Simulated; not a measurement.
# Cu8Ba2S6, r2SCAN: a self-consistent calculation at fixed positions

Program: an electronic-structure code (development build), plane waves with its own PAW datasets. The cell is a slab in vacuum. It was generated, and needn't be a real material.

## Input

Lengths are in Å, energies in eV and positions fractional. Keys for the starting density, mixing and convergence are left out.

```yaml
crystal:
  lattice:
    - [11.269254, 0.0, 0.0]
    - [0.822292, 7.200474, 0.0]
    - [0.0, 0.0, 20.19337674]
  atoms:
    - { symbol: Cu, position: [0.617058, 0.940869, 0.56274915] }
    - { symbol: Cu, position: [0.045126, 0.221238, 0.42814898] }
    - { symbol: Cu, position: [0.529399, 0.306768, 0.5357959] }
    - { symbol: Cu, position: [0.022457, 0.797415, 0.47892464] }
    - { symbol: Ba, position: [0.268145, 0.529355, 0.45912462] }
    - { symbol: Ba, position: [0.756826, 0.48529, 0.44588702] }
    - { symbol: S, position: [0.818647, 0.965165, 0.49282713] }
    - { symbol: S, position: [0.338712, 0.286774, 0.5790699] }
    - { symbol: S, position: [0.479467, 0.751308, 0.4820869] }
    - { symbol: S, position: [0.014617, 0.370294, 0.52181374] }
    - { symbol: S, position: [0.532022, 0.296859, 0.4209301] }
    - { symbol: S, position: [0.119112, 0.827588, 0.55007263] }
    - { symbol: Cu, position: [0.382841, 0.058348, 0.47133489] }
    - { symbol: Cu, position: [0.960154, 0.137208, 0.5619541] }
    - { symbol: Cu, position: [0.65728, 0.004833, 0.43267635] }
    - { symbol: Cu, position: [0.208228, 0.100516, 0.50766326] }
kpoints:
  mp_grid: { grid: [2, 3, 1], shift: [0.5, 0.5, 0.0] }
magnetization:
  spin_polarized: false
scf:
  occupations: { method: fermi_dirac }
  lower_state_search: "off"
hamiltonian:
  pseudopotentials: { kind: paw }
  xc: r2scan
efield:
  axis: 3
  dipole_correction: true
  amplitude: 0.173
basis:
  ecutwfc: 500
```

## Result

- Free energy: -70412.0079 eV per cell, -4400.7505 eV per atom (its zero depends on the PAW datasets)
- Energy extrapolated to zero smearing: -70411.8980 eV per cell
- Valence electrons: 208
- k-points at the start of the run: 3
- Spin: not polarised

Electrons near each atom are the smooth valence density's integral over a sphere (radii in Å: Cu 1.40, Ba 1.40, S 1.32). The spheres may overlap, only waves up to 11 Å⁻¹ are summed, and the values aren't ionic charges.

| Atom | Electrons |
|---|---|
| Cu 1 | 17.98 |
| Cu 2 | 18.36 |
| Cu 3 | 18.36 |
| Cu 4 | 18.99 |
| Ba 5 | 7.35 |
| Ba 6 | 7.29 |
| S 7 | 5.32 |
| S 8 | 5.17 |
| S 9 | 5.19 |
| S 10 | 5.51 |
| S 11 | 5.30 |
| S 12 | 5.79 |
| Cu 13 | 18.50 |
| Cu 14 | 18.51 |
| Cu 15 | 18.43 |
| Cu 16 | 18.57 |

Long-wave Fourier components of the smooth valence density, as its integral over the cell times exp(-iG·r), in electrons:

| h k l | d, Å | Re | Im |
|---|---|---|---|
| 0 0 1 | 20.193 | -196 | -6.24 |
| 1 0 0 | 11.197 | 0.13 | -6.18 |
| 0 0 2 | 10.097 | 162 | 10.6 |
| 1 0 1 | 9.792 | -0.17 | 5.82 |
| 1 0 -1 | 9.792 | -0.60 | 9.33 |
| 1 0 2 | 7.498 | 1.50 | -8.04 |
| 1 0 -2 | 7.498 | 0.45 | -14.9 |
| 0 1 0 | 7.200 | 65.9 | -44.4 |
| 0 1 1 | 6.782 | -62.5 | 42.4 |
| 0 1 -1 | 6.782 | -62.2 | 38.2 |
| 0 0 3 | 6.731 | -115 | -12.2 |
| 1 1 0 | 6.395 | -15.4 | 8.05 |
| 1 1 1 | 6.097 | 12.0 | -2.73 |
| 1 1 -1 | 6.097 | 16.6 | -12.1 |

This state isn't known to be the ground state.
